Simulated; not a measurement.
# Tl4Sr2, r2SCAN: a self-consistent calculation at fixed positions

Program: an electronic-structure code (development build), plane waves with its own PAW datasets. The cell matches entry 1527561 of the Crystallography Open Database, at 1.014 times its volume per atom.

## Input

Lengths are in Å, energies in eV and positions fractional. Keys for the starting density, mixing and convergence are left out.

```yaml
crystal:
  lattice:
    - [2.549143, 4.415242, 0.0]
    - [-2.549143, 4.415242, 0.0]
    - [0.0, 0.0, 8.256329]
  atoms:
    - { symbol: Tl, position: [0.3333, 0.3334, 0.452] }
    - { symbol: Tl, position: [0.6666, 0.6667, 0.952] }
    - { symbol: Tl, position: [0.3333, 0.3334, 0.048] }
    - { symbol: Tl, position: [0.6667, 0.6667, 0.548] }
    - { symbol: Sr, position: [0.0, 0.0, 0.25] }
    - { symbol: Sr, position: [0.0, 0.0, 0.75] }
kpoints:
  mp_grid: { grid: [4, 4, 2], shift: [0.0, 0.0, 0.0] }
magnetization:
  spin_polarized: false
scf:
  occupations: { method: fermi_dirac }
  lower_state_search: "off"
hamiltonian:
  pseudopotentials: { kind: paw }
  xc: r2scan
basis:
  ecutwfc: 500
```

## Result

- Free energy: -52947.3216 eV per cell, -8824.5536 eV per atom (its zero depends on the PAW datasets)
- Energy extrapolated to zero smearing: -52947.3080 eV per cell
- Valence electrons: 72
- k-points at the start of the run: 14
- Spin: not polarised

Electrons near each atom are the smooth valence density's integral over a sphere (radii in Å: Tl 1.40, Sr 1.40). The spheres may overlap, only waves up to 11 Å⁻¹ are summed, and the values aren't ionic charges.

| Atom | Electrons |
|---|---|
| Tl 1 | 11.38 |
| Tl 2 | 11.38 |
| Tl 3 | 11.38 |
| Tl 4 | 11.38 |
| Sr 5 | 8.01 |
| Sr 6 | 8.01 |

Long-wave Fourier components of the smooth valence density, as its integral over the cell times exp(-iG·r), in electrons:

| h k l | d, Å | Re | Im |
|---|---|---|---|
| 0 1 0 | 4.415 | -6.04 | 0.01 |
| 1 0 0 | 4.415 | -6.03 | 0.00 |
| 1 1 0 | 4.415 | -6.03 | 0.00 |
| 0 0 2 | 4.128 | 17.6 | 0.00 |
| 0 1 1 | 3.893 | -9.08 | 0.00 |
| 0 1 -1 | 3.893 | 9.08 | 0.00 |
| 1 0 1 | 3.893 | -9.09 | 0.00 |
| 1 0 -1 | 3.893 | 9.07 | 0.00 |
| 1 1 1 | 3.893 | 9.09 | 0.00 |
| 1 1 -1 | 3.893 | -9.07 | 0.00 |
| 0 1 2 | 3.015 | -20.7 | 0.00 |
| 0 1 -2 | 3.015 | -20.7 | 0.00 |
| 1 0 2 | 3.015 | -20.7 | 0.00 |
| 1 0 -2 | 3.015 | -20.7 | 0.00 |

This state isn't known to be the ground state.
